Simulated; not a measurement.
# BiRbF6, r2SCAN: a self-consistent calculation at fixed positions

Program: an electronic-structure code (development build), plane waves with its own PAW datasets. The cell is strained, with displaced atoms. It was generated, and needn't be a real material.

## Input

Lengths are in Å, energies in eV and positions fractional. Keys for the starting density, mixing and convergence are left out.

```yaml
crystal:
  lattice:
    - [3.727664, 2.227548, 2.69892]
    - [-3.812324, 2.263385, 2.792721]
    - [-0.011294, -4.144328, 2.452379]
  atoms:
    - { symbol: Bi, position: [0.991374, 0.005571, 0.99974] }
    - { symbol: Rb, position: [0.498793, 0.500644, 0.496933] }
    - { symbol: F, position: [0.718076, 0.780698, 0.099139] }
    - { symbol: F, position: [0.107171, 0.715276, 0.784663] }
    - { symbol: F, position: [0.784439, 0.100404, 0.716881] }
    - { symbol: F, position: [0.286054, 0.217444, 0.901337] }
    - { symbol: F, position: [0.895451, 0.286089, 0.21474] }
    - { symbol: F, position: [0.207715, 0.902893, 0.27484] }
kpoints:
  mp_grid: { grid: [4, 4, 4], shift: [0.0, 0.5, 0.0] }
magnetization:
  spin_polarized: false
scf:
  occupations: { method: fermi_dirac }
  lower_state_search: "off"
hamiltonian:
  pseudopotentials: { kind: paw }
  xc: r2scan
basis:
  ecutwfc: 500
```

## Result

- Free energy: -20546.8060 eV per cell, -2568.3508 eV per atom (its zero depends on the PAW datasets)
- Energy extrapolated to zero smearing: -20546.8060 eV per cell
- Valence electrons: 66
- k-points at the start of the run: 32
- Spin: not polarised

Electrons near each atom are the smooth valence density's integral over a sphere (radii in Å: Bi 1.40, Rb 1.40, F 0.96). The spheres may overlap, only waves up to 11 Å⁻¹ are summed, and the values aren't ionic charges.

| Atom | Electrons |
|---|---|
| Bi 1 | 14.76 |
| Rb 2 | 7.46 |
| F 3 | 6.81 |
| F 4 | 6.80 |
| F 5 | 6.90 |
| F 6 | 6.79 |
| F 7 | 6.85 |
| F 8 | 6.89 |

Long-wave Fourier components of the smooth valence density, as its integral over the cell times exp(-iG·r), in electrons:

| h k l | d, Å | Re | Im |
|---|---|---|---|
| 0 1 0 | 5.201 | 15.0 | -0.42 |
| 1 0 0 | 5.070 | 15.2 | 0.54 |
| 0 0 1 | 4.761 | 15.5 | -0.16 |
| 1 -1 0 | 3.769 | 11.9 | 0.53 |
| 0 1 -1 | 3.713 | 11.8 | -0.24 |
| 1 0 -1 | 3.688 | 11.2 | 0.54 |
| 1 1 0 | 3.506 | 16.0 | 0.34 |
| 0 1 1 | 3.340 | 15.1 | -0.08 |
| 1 0 1 | 3.287 | 15.1 | -0.11 |
| 1 1 -1 | 3.051 | 11.0 | 0.04 |
| 1 -1 -1 | 2.967 | 11.2 | 0.76 |
| 1 -1 1 | 2.943 | 9.82 | -0.22 |
| 1 1 1 | 2.639 | -21.1 | -0.10 |
| 0 2 0 | 2.600 | -5.17 | -0.59 |

This state isn't known to be the ground state.
